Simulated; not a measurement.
# K4H4Cl4, a composed functional: a self-consistent calculation at fixed positions

Program: an electronic-structure code (development build), plane waves with its own PAW datasets. The cell is disordered. It was generated, and needn't be a real material.

## Input

Lengths are in Å, energies in eV and positions fractional. Keys for the starting density, mixing and convergence are left out.

```yaml
crystal:
  lattice:
    - [6.468071, 0.029309, -0.182863]
    - [-0.346846, 7.237453, 0.289266]
    - [-0.008125, -0.733179, 5.217152]
  atoms:
    - { symbol: K, position: [0.949661, 0.396414, 0.561881] }
    - { symbol: K, position: [0.820339, 0.910018, 0.624119] }
    - { symbol: K, position: [0.134668, 0.747829, 0.116744] }
    - { symbol: K, position: [0.618464, 0.592964, 0.052658] }
    - { symbol: H, position: [0.460634, 0.991358, 0.375357] }
    - { symbol: H, position: [0.248038, 0.132989, 0.615367] }
    - { symbol: H, position: [0.219112, 0.811193, 0.658429] }
    - { symbol: H, position: [0.730036, 0.278337, 0.959266] }
    - { symbol: Cl, position: [0.376051, 0.565702, 0.523614] }
    - { symbol: Cl, position: [0.491266, 0.144641, 0.818965] }
    - { symbol: Cl, position: [0.698719, 0.098087, 0.177132] }
    - { symbol: Cl, position: [0.254332, 0.323725, 0.039318] }
kpoints:
  mp_grid: { grid: [3, 3, 4], shift: [0.5, 0.5, 0.0] }
magnetization:
  spin_polarized: false
scf:
  occupations: { method: fermi_dirac }
  lower_state_search: "off"
hamiltonian:
  pseudopotentials: { kind: paw }
  xc: { exchange: b88, correlation: pbe }
basis:
  ecutwfc: 420
```

## Result

- Free energy: -10564.6542 eV per cell, -880.3878 eV per atom (its zero depends on the PAW datasets)
- Energy extrapolated to zero smearing: -10564.6147 eV per cell
- Valence electrons: 68
- k-points at the start of the run: 19
- Spin: not polarised

Electrons near each atom are the smooth valence density's integral over a sphere (radii in Å: K 1.40, H 0.66, Cl 1.28). The spheres may overlap, only waves up to 11 Å⁻¹ are summed, and the values aren't ionic charges.

| Atom | Electrons |
|---|---|
| K 1 | 7.84 |
| K 2 | 7.88 |
| K 3 | 7.85 |
| K 4 | 7.87 |
| H 5 | 0.51 |
| H 6 | 0.47 |
| H 7 | 0.55 |
| H 8 | 0.58 |
| Cl 9 | 6.22 |
| Cl 10 | 6.28 |
| Cl 11 | 6.24 |
| Cl 12 | 6.29 |

Long-wave Fourier components of the smooth valence density, as its integral over the cell times exp(-iG·r), in electrons:

| h k l | d, Å | Re | Im |
|---|---|---|---|
| 0 1 0 | 7.207 | -4.09 | -0.86 |
| 1 0 0 | 6.460 | -3.51 | 2.16 |
| 0 0 1 | 5.239 | 4.05 | 1.09 |
| 1 -1 0 | 4.929 | -1.50 | 5.34 |
| 1 1 0 | 4.701 | 0.81 | 11.7 |
| 0 1 -1 | 4.457 | -4.16 | -3.86 |
| 1 0 -1 | 4.140 | -5.57 | -2.90 |
| 0 1 1 | 4.048 | 3.48 | 1.70 |
| 1 0 1 | 4.002 | -9.35 | -2.66 |
| 1 1 -1 | 3.669 | 0.80 | 8.19 |
| 1 -1 1 | 3.668 | 3.78 | -7.08 |
| 0 2 0 | 3.604 | 0.81 | -2.05 |
| 1 -1 -1 | 3.516 | 2.82 | -12.1 |
| 1 1 1 | 3.350 | 0.64 | -3.97 |

This state isn't known to be the ground state.
